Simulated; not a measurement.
# C4O4, HSE06: a self-consistent calculation at fixed positions

Program: an electronic-structure code (development build), plane waves with its own PAW datasets. The cell is strained, with displaced atoms. It was generated, and needn't be a real material.

## Input

Lengths are in Å, energies in eV and positions fractional. Keys for the starting density, mixing and convergence are left out.

```yaml
crystal:
  lattice:
    - [5.56798812, 0.10391939, -0.06267129]
    - [0.10391939, 5.8290316, 0.11619088]
    - [-0.06267129, 0.11619088, 5.79775089]
  atoms:
    - { symbol: C, position: [0.97757407, 0.97525836, 0.94539175] }
    - { symbol: C, position: [0.5397799, 0.03205353, 0.45137173] }
    - { symbol: C, position: [0.486136, 0.54104134, 0.03817612] }
    - { symbol: C, position: [0.07213345, 0.46181032, 0.55598788] }
    - { symbol: O, position: [0.08275654, 0.09117366, 0.06875669] }
    - { symbol: O, position: [0.43726252, 0.95345679, 0.56146894] }
    - { symbol: O, position: [0.57410387, 0.43140436, 0.91864511] }
    - { symbol: O, position: [0.89341722, 0.58104575, 0.42801568] }
kpoints:
  mp_grid: { grid: [2, 2, 2], shift: [0, 0, 0] }
magnetization:
  spin_polarized: false
scf:
  occupations: { method: fermi_dirac, width: 0.1371 }
hamiltonian:
  pseudopotentials: { kind: paw }
  xc: hse06
basis:
  ecutwfc: 420
```

## Result

The hybrid ran on the mesh above. Its free energy and density were then corrected to a 3×3×3 mesh, by adding the change that a PBE run showed between the two meshes.

- Free energy: -3260.8101 eV per cell, -407.6013 eV per atom (its zero depends on the PAW datasets)
- Valence electrons: 40
- k-points at the start of the run: 8
- Spin: not polarised

Electrons near each atom are the smooth valence density's integral over a sphere (radii in Å: C 1.06, O 0.95). The spheres may overlap, only waves up to 11 Å⁻¹ are summed, and the values aren't ionic charges.

| Atom | Electrons |
|---|---|
| C 1 | 4.52 |
| C 2 | 5.69 |
| C 3 | 5.06 |
| C 4 | 3.57 |
| O 5 | 5.95 |
| O 6 | 6.35 |
| O 7 | 6.13 |
| O 8 | 5.60 |

Long-wave Fourier components of the smooth valence density, as its integral over the cell times exp(-iG·r), in electrons:

| h k l | d, Å | Re | Im |
|---|---|---|---|
| 0 1 0 | 5.822 | 0.26 | -1.06 |
| 0 0 1 | 5.793 | -0.18 | 0.38 |
| 1 0 0 | 5.564 | -1.28 | 0.70 |
| 0 1 1 | 4.193 | -0.41 | -5.98 |
| 1 1 0 | 4.099 | -1.27 | -6.30 |
| 1 0 -1 | 4.060 | 0.59 | 3.27 |
| 0 1 -1 | 4.026 | -1.35 | -5.04 |
| 1 0 1 | 3.967 | 1.40 | -4.90 |
| 1 -1 0 | 3.950 | 1.72 | -5.90 |
| 1 1 1 | 3.365 | 21.0 | 0.24 |
| 1 -1 -1 | 3.333 | 20.9 | 1.56 |
| 1 1 -1 | 3.328 | 22.9 | -3.74 |
| 1 -1 1 | 3.199 | 20.3 | -0.19 |
| 0 2 0 | 2.911 | 17.7 | -2.21 |

This state isn't known to be the ground state.
